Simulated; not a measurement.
# MnGa6Gd2, PBE: a self-consistent calculation at fixed positions

Program: an electronic-structure code (development build), plane waves with its own PAW datasets. The cell is strained, with displaced atoms. It was generated, and needn't be a real material.

## Input

Lengths are in Å, energies in eV and positions fractional. Keys for the starting density, mixing and convergence are left out.

```yaml
crystal:
  lattice:
    - [-0.062815, 4.427832, 4.600022]
    - [4.501954, 0.039144, 4.498064]
    - [4.527631, 4.351551, 0.013466]
  atoms:
    - { symbol: Mn, position: [0.49615, 0.508377, 0.494174] }
    - { symbol: Ga, position: [0.796283, 0.203358, 0.217993] }
    - { symbol: Ga, position: [0.225689, 0.781776, 0.212348] }
    - { symbol: Ga, position: [0.218139, 0.793077, 0.778124] }
    - { symbol: Ga, position: [0.792496, 0.224575, 0.773184] }
    - { symbol: Ga, position: [0.206911, 0.21041, 0.775641] }
    - { symbol: Ga, position: [0.794778, 0.776784, 0.215344] }
    - { symbol: Gd, position: [0.253062, 0.244578, 0.261601] }
    - { symbol: Gd, position: [0.751815, 0.738349, 0.751461] }
kpoints:
  mp_grid: { grid: [4, 4, 4], shift: [0.5, 0.5, 0.5] }
magnetization:
  spin_polarized: false
scf:
  occupations: { method: fermi_dirac }
  lower_state_search: "off"
hamiltonian:
  pseudopotentials: { kind: paw }
  xc: pbe
basis:
  ecutwfc: 420
```

## Result

- Free energy: -45251.2021 eV per cell, -5027.9113 eV per atom (its zero depends on the PAW datasets)
- Energy extrapolated to zero smearing: -45250.2955 eV per cell
- Valence electrons: 129
- k-points at the start of the run: 32
- Spin: not polarised

Electrons near each atom are the smooth valence density's integral over a sphere (radii in Å: Mn 1.40, Ga 1.40, Gd 1.40). The spheres may overlap, only waves up to 11 Å⁻¹ are summed, and the values aren't ionic charges.

| Atom | Electrons |
|---|---|
| Mn 1 | 14.43 |
| Ga 2 | 12.05 |
| Ga 3 | 12.12 |
| Ga 4 | 12.11 |
| Ga 5 | 12.08 |
| Ga 6 | 12.11 |
| Ga 7 | 12.03 |
| Gd 8 | 15.86 |
| Gd 9 | 15.87 |

Long-wave Fourier components of the smooth valence density, as its integral over the cell times exp(-iG·r), in electrons:

| h k l | d, Å | Re | Im |
|---|---|---|---|
| 1 0 0 | 5.270 | 3.06 | -0.88 |
| 1 1 1 | 5.175 | 5.00 | 0.03 |
| 0 0 1 | 5.150 | -1.33 | -0.07 |
| 0 1 0 | 5.114 | 1.25 | 0.83 |
| 0 1 1 | 4.545 | 9.19 | 1.04 |
| 1 1 0 | 4.540 | 9.29 | -4.52 |
| 1 0 1 | 4.369 | 8.55 | 2.32 |
| 1 0 -1 | 3.244 | 18.0 | 0.07 |
| 2 1 1 | 3.190 | 18.8 | -0.71 |
| 1 2 1 | 3.182 | 18.7 | -1.86 |
| 1 -1 0 | 3.163 | 17.8 | 0.03 |
| 1 1 2 | 3.137 | 16.6 | 1.16 |
| 0 1 -1 | 3.108 | 16.2 | 2.00 |
| 2 1 0 | 2.765 | -13.6 | -1.13 |

This state isn't known to be the ground state.
